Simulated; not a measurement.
# B5Os3Hf2, PBE with spin-orbit coupling: a self-consistent calculation at fixed positions

Program: an electronic-structure code (development build), plane waves with its own PAW datasets. The cell is a known structure type with other elements put in, then strained and with its atoms displaced. It was generated, and needn't be a real material.

## Input

Lengths are in Å, energies in eV and positions fractional. Keys for the starting density, mixing and convergence are left out.

```yaml
crystal:
  lattice:
    - [-0.012736, 3.891576, -0.014548]
    - [0.507245, -1.96615, 4.975955]
    - [6.319908, -1.966615, -0.044435]
  atoms:
    - { symbol: B, position: [0.407644, 0.997984, 0.276975] }
    - { symbol: B, position: [0.126496, 0.015917, 0.716982] }
    - { symbol: B, position: [0.45694, 0.987317, 0.897258] }
    - { symbol: B, position: [0.556119, 0.013871, 0.097727] }
    - { symbol: B, position: [0.662408, 0.470936, 0.504672] }
    - { symbol: Os, position: [0.835438, 0.843654, 0.407333] }
    - { symbol: Os, position: [0.582188, 0.136019, 0.582996] }
    - { symbol: Os, position: [0.973953, 0.985513, 0.998778] }
    - { symbol: Hf, position: [0.071685, 0.437079, 0.233527] }
    - { symbol: Hf, position: [0.37106, 0.540676, 0.745526] }
kpoints:
  mp_grid: { grid: [5, 4, 3], shift: [0.0, 0.0, 0.0] }
magnetization:
  noncollinear: true
  spin_orbit: true
scf:
  occupations: { method: fermi_dirac }
hamiltonian:
  pseudopotentials: { kind: paw_fr }
  xc: pbe
basis:
  ecutwfc: 420
```

## Result

- Free energy: -66497.6246 eV per cell, -6649.7625 eV per atom (its zero depends on the PAW datasets)
- Energy extrapolated to zero smearing: -66497.5613 eV per cell
- Valence electrons: 115
- k-points at the start of the run: 31
- Spin: spinor wavefunctions, with every site's spin moment under 0.01 μB

Electrons near each atom are the smooth valence density's integral over a sphere (radii in Å: B 1.15, Os 1.40, Hf 1.40). The spheres may overlap, only waves up to 11 Å⁻¹ are summed, and the values aren't ionic charges.

| Atom | Electrons |
|---|---|
| B 1 | 3.82 |
| B 2 | 3.68 |
| B 3 | 4.48 |
| B 4 | 4.54 |
| B 5 | 4.20 |
| Os 6 | 15.49 |
| Os 7 | 15.79 |
| Os 8 | 15.73 |
| Hf 9 | 23.86 |
| Hf 10 | 23.88 |

Long-wave Fourier components of the smooth valence density, as its integral over the cell times exp(-iG·r), in electrons:

| h k l | d, Å | Re | Im |
|---|---|---|---|
| 0 0 1 | 6.287 | -7.43 | -0.39 |
| 0 1 0 | 4.973 | -6.29 | -1.36 |
| 0 1 1 | 4.088 | -0.47 | -0.69 |
| 0 1 -1 | 3.736 | 5.88 | 0.70 |
| 1 -1 -1 | 3.527 | 5.00 | -7.37 |
| 1 0 0 | 3.500 | 5.98 | -6.66 |
| 1 -1 0 | 3.455 | 4.62 | 25.0 |
| 1 0 -1 | 3.448 | 5.27 | 23.1 |
| 0 0 2 | 3.143 | -17.4 | -4.20 |
| 1 -1 -2 | 2.800 | 9.44 | -42.6 |
| 1 0 1 | 2.776 | 18.9 | -39.3 |
| 0 1 2 | 2.775 | 27.5 | 5.89 |
| 1 0 -2 | 2.700 | 6.12 | 20.2 |
| 1 -1 1 | 2.694 | 4.11 | 17.1 |

This state isn't known to be the ground state.
